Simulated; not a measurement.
# C3SmBi2, PBE: a self-consistent calculation at fixed positions

Program: an electronic-structure code (development build), plane waves with its own PAW datasets. The cell is a known structure type with other elements put in, then strained and with its atoms displaced. It was generated, and needn't be a real material.

## Input

Lengths are in Å, energies in eV and positions fractional. Keys for the starting density, mixing and convergence are left out.

```yaml
crystal:
  lattice:
    - [2.22807, 3.960865, 0.011403]
    - [-2.195886, 3.942283, 0.014183]
    - [-0.004411, 0.02344, 7.180467]
  atoms:
    - { symbol: C, position: [0.269092, 0.373225, 0.643296] }
    - { symbol: C, position: [0.6602, 0.693111, 0.370637] }
    - { symbol: C, position: [0.01458, 0.968879, 0.523218] }
    - { symbol: Sm, position: [0.036061, 0.972879, 0.013189] }
    - { symbol: Bi, position: [0.359186, 0.408267, 0.265341] }
    - { symbol: Bi, position: [0.667524, 0.667322, 0.768391] }
kpoints:
  mp_grid: { grid: [5, 5, 3], shift: [0.5, 0.5, 0.5] }
magnetization:
  spin_polarized: false
scf:
  occupations: { method: fermi_dirac }
  lower_state_search: "off"
hamiltonian:
  pseudopotentials: { kind: paw }
  xc: pbe
basis:
  ecutwfc: 420
```

## Result

- Free energy: -33772.0774 eV per cell, -5628.6796 eV per atom (its zero depends on the PAW datasets)
- Energy extrapolated to zero smearing: -33771.6457 eV per cell
- Valence electrons: 58
- k-points at the start of the run: 38
- Spin: not polarised

Electrons near each atom are the smooth valence density's integral over a sphere (radii in Å: C 1.06, Sm 1.40, Bi 1.40). The spheres may overlap, only waves up to 11 Å⁻¹ are summed, and the values aren't ionic charges.

| Atom | Electrons |
|---|---|
| C 1 | 3.14 |
| C 2 | 3.15 |
| C 3 | 3.00 |
| Sm 4 | 13.81 |
| Bi 5 | 12.84 |
| Bi 6 | 12.81 |

Long-wave Fourier components of the smooth valence density, as its integral over the cell times exp(-iG·r), in electrons:

| h k l | d, Å | Re | Im |
|---|---|---|---|
| 0 0 1 | 7.180 | 5.82 | -0.45 |
| 1 1 0 | 3.951 | 6.05 | 0.98 |
| 1 0 0 | 3.874 | 0.08 | -2.13 |
| 0 1 0 | 3.847 | -2.93 | 6.17 |
| 0 0 2 | 3.590 | -6.47 | 1.58 |
| 1 1 1 | 3.471 | 22.3 | -8.49 |
| 1 1 -1 | 3.452 | -4.76 | 3.72 |
| 1 0 1 | 3.412 | -3.07 | 1.20 |
| 1 0 -1 | 3.406 | 19.2 | -1.87 |
| 0 1 1 | 3.397 | -0.28 | 3.95 |
| 0 1 -1 | 3.385 | 18.0 | 0.21 |
| 1 1 2 | 2.666 | 15.4 | -3.96 |
| 1 1 -2 | 2.649 | 9.17 | 0.99 |
| 1 0 2 | 2.636 | 12.5 | -6.15 |

This state isn't known to be the ground state.
